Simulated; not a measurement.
# Ni6Ta4, r2SCAN: a self-consistent calculation at fixed positions

Program: an electronic-structure code (development build), plane waves with its own PAW datasets. The system is an isolated atom, molecule or cluster in a periodic box.

## Input

Lengths are in Å, energies in eV and positions fractional. Keys for the starting density, mixing and convergence are left out.

```yaml
crystal:
  lattice:
    - [15.649363, 0.0, 0.0]
    - [0.0, 15.519323, 0.0]
    - [0.0, 0.0, 14.574708]
  atoms:
    - { symbol: Ni, position: [0.504809, 0.497450722, 0.465838399] }
    - { symbol: Ta, position: [0.405951013, 0.591699181, 0.566376456] }
    - { symbol: Ni, position: [0.470850775, 0.676554641, 0.433754037] }
    - { symbol: Ta, position: [0.420774916, 0.38330741, 0.403411513] }
    - { symbol: Ta, position: [0.60843846, 0.444948642, 0.573811404] }
    - { symbol: Ni, position: [0.512368978, 0.532114515, 0.655591536] }
    - { symbol: Ta, position: [0.562900715, 0.585242457, 0.344408464] }
    - { symbol: Ni, position: [0.32075765, 0.468767635, 0.486025671] }
    - { symbol: Ni, position: [0.529608083, 0.323445359, 0.504090969] }
    - { symbol: Ni, position: [0.67924235, 0.531761938, 0.450833862] }
kpoints:
  mp_grid: { grid: [1, 1, 1], shift: [0.0, 0.0, 0.0] }
magnetization:
  spin_polarized: false
scf:
  occupations: { method: fermi_dirac }
  lower_state_search: "off"
hamiltonian:
  pseudopotentials: { kind: paw }
  xc: r2scan
basis:
  ecutwfc: 500
```

## Result

- Free energy: -74818.2669 eV per cell, -7481.8267 eV per atom (its zero depends on the PAW datasets)
- Energy extrapolated to zero smearing: -74817.8888 eV per cell
- Valence electrons: 160
- k-points at the start of the run: 1
- Spin: not polarised

Electrons near each atom are the smooth valence density's integral over a sphere (radii in Å: Ni 1.38, Ta 1.40). The spheres may overlap, only waves up to 11 Å⁻¹ are summed, and the values aren't ionic charges.

| Atom | Electrons |
|---|---|
| Ni 1 | 17.98 |
| Ta 2 | 11.03 |
| Ni 3 | 17.42 |
| Ta 4 | 11.02 |
| Ta 5 | 11.11 |
| Ni 6 | 17.66 |
| Ta 7 | 10.98 |
| Ni 8 | 17.41 |
| Ni 9 | 17.45 |
| Ni 10 | 17.36 |

Long-wave Fourier components of the smooth valence density, as its integral over the cell times exp(-iG·r), in electrons:

| h k l | d, Å | Re | Im |
|---|---|---|---|
| 1 0 0 | 15.649 | -129 | 1.73 |
| 0 1 0 | 15.519 | -129 | 3.94 |
| 0 0 1 | 14.575 | -136 | -9.53 |
| 1 1 0 | 11.020 | 99.3 | -7.21 |
| 1 -1 0 | 11.020 | 101 | 1.10 |
| 1 0 1 | 10.666 | 109 | 6.17 |
| 1 0 -1 | 10.666 | 107 | -5.15 |
| 0 1 1 | 10.624 | 112 | 4.29 |
| 0 1 -1 | 10.624 | 104 | -3.18 |
| 1 1 1 | 8.790 | -88.1 | 6.53 |
| 1 1 -1 | 8.790 | -76.9 | -5.41 |
| 1 -1 1 | 8.790 | -79.6 | -5.73 |
| 1 -1 -1 | 8.790 | -84.0 | 7.32 |
| 2 0 0 | 7.825 | 65.9 | -2.97 |

This state isn't known to be the ground state.
